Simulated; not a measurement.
# O8H4B2Cs2, r2SCAN: a self-consistent calculation at fixed positions

Program: an electronic-structure code (development build), plane waves with its own PAW datasets. The cell is a known structure type with other elements put in, at an estimated volume. It was generated, and needn't be a real material.

## Input

Lengths are in Å, energies in eV and positions fractional. Keys for the starting density, mixing and convergence are left out.

```yaml
crystal:
  lattice:
    - [7.617767, 0.0, 0.0]
    - [0.0, 6.145628, 0.0]
    - [-1.430912, 0.0, 4.475535]
  atoms:
    - { symbol: O, position: [0.3222, 0.75, 0.8447] }
    - { symbol: O, position: [0.6778, 0.25, 0.1553] }
    - { symbol: H, position: [0.348, 0.75, 0.195] }
    - { symbol: H, position: [0.652, 0.25, 0.805] }
    - { symbol: B, position: [0.237, 0.75, 0.5293] }
    - { symbol: B, position: [0.763, 0.25, 0.4707] }
    - { symbol: O, position: [0.3898, 0.75, 0.3874] }
    - { symbol: O, position: [0.6102, 0.25, 0.6126] }
    - { symbol: H, position: [0.0, 0.5, 0.5] }
    - { symbol: H, position: [0.0, 0.0, 0.5] }
    - { symbol: O, position: [0.1266, 0.554, 0.4178] }
    - { symbol: O, position: [0.8734, 0.054, 0.5822] }
    - { symbol: O, position: [0.8734, 0.446, 0.5822] }
    - { symbol: O, position: [0.1266, 0.946, 0.4178] }
    - { symbol: Cs, position: [0.26569, 0.25, 0.0354] }
    - { symbol: Cs, position: [0.73431, 0.75, 0.9646] }
kpoints:
  mp_grid: { grid: [3, 3, 4], shift: [0.5, 0.5, 0.5] }
magnetization:
  spin_polarized: false
scf:
  occupations: { method: cold, width: 0.0198 }
  lower_state_search: "off"
hamiltonian:
  pseudopotentials: { kind: paw }
  xc: r2scan
basis:
  ecutwfc: 500
```

## Result

- Free energy: -16295.1769 eV per cell, -1018.4486 eV per atom (its zero depends on the PAW datasets)
- Energy extrapolated to zero smearing: -16295.1772 eV per cell
- Valence electrons: 76
- k-points at the start of the run: 12
- Spin: not polarised

Electrons near each atom are the smooth valence density's integral over a sphere (radii in Å: O 0.95, H 0.66, B 1.15, Cs 1.40). The spheres may overlap, only waves up to 11 Å⁻¹ are summed, and the values aren't ionic charges.

| Atom | Electrons |
|---|---|
| O 1 | 5.67 |
| O 2 | 5.67 |
| H 3 | 1.41 |
| H 4 | 1.41 |
| B 5 | 5.12 |
| B 6 | 5.12 |
| O 7 | 5.99 |
| O 8 | 5.99 |
| H 9 | 0.85 |
| H 10 | 0.85 |
| O 11 | 5.75 |
| O 12 | 5.75 |
| O 13 | 5.75 |
| O 14 | 5.75 |
| Cs 15 | 6.70 |
| Cs 16 | 6.70 |

Long-wave Fourier components of the smooth valence density, as its integral over the cell times exp(-iG·r), in electrons:

| h k l | d, Å | Re | Im |
|---|---|---|---|
| 1 0 0 | 7.256 | 1.84 | 0.00 |
| 1 1 0 | 4.690 | 15.7 | 0.00 |
| 1 -1 0 | 4.690 | -15.7 | 0.00 |
| 0 0 1 | 4.476 | -14.9 | 0.00 |
| 1 0 -1 | 4.465 | -5.43 | 0.00 |
| 2 0 0 | 3.628 | -14.8 | 0.00 |
| 0 1 1 | 3.618 | 0.26 | 0.00 |
| 0 1 -1 | 3.618 | -0.26 | 0.00 |
| 1 1 -1 | 3.612 | -14.8 | 0.00 |
| 1 -1 -1 | 3.612 | 14.8 | 0.00 |
| 1 0 1 | 3.377 | -16.2 | 0.00 |
| 2 0 -1 | 3.364 | -1.93 | 0.00 |
| 2 1 0 | 3.124 | -9.53 | 0.00 |
| 2 -1 0 | 3.124 | 9.53 | 0.00 |

This state isn't known to be the ground state.
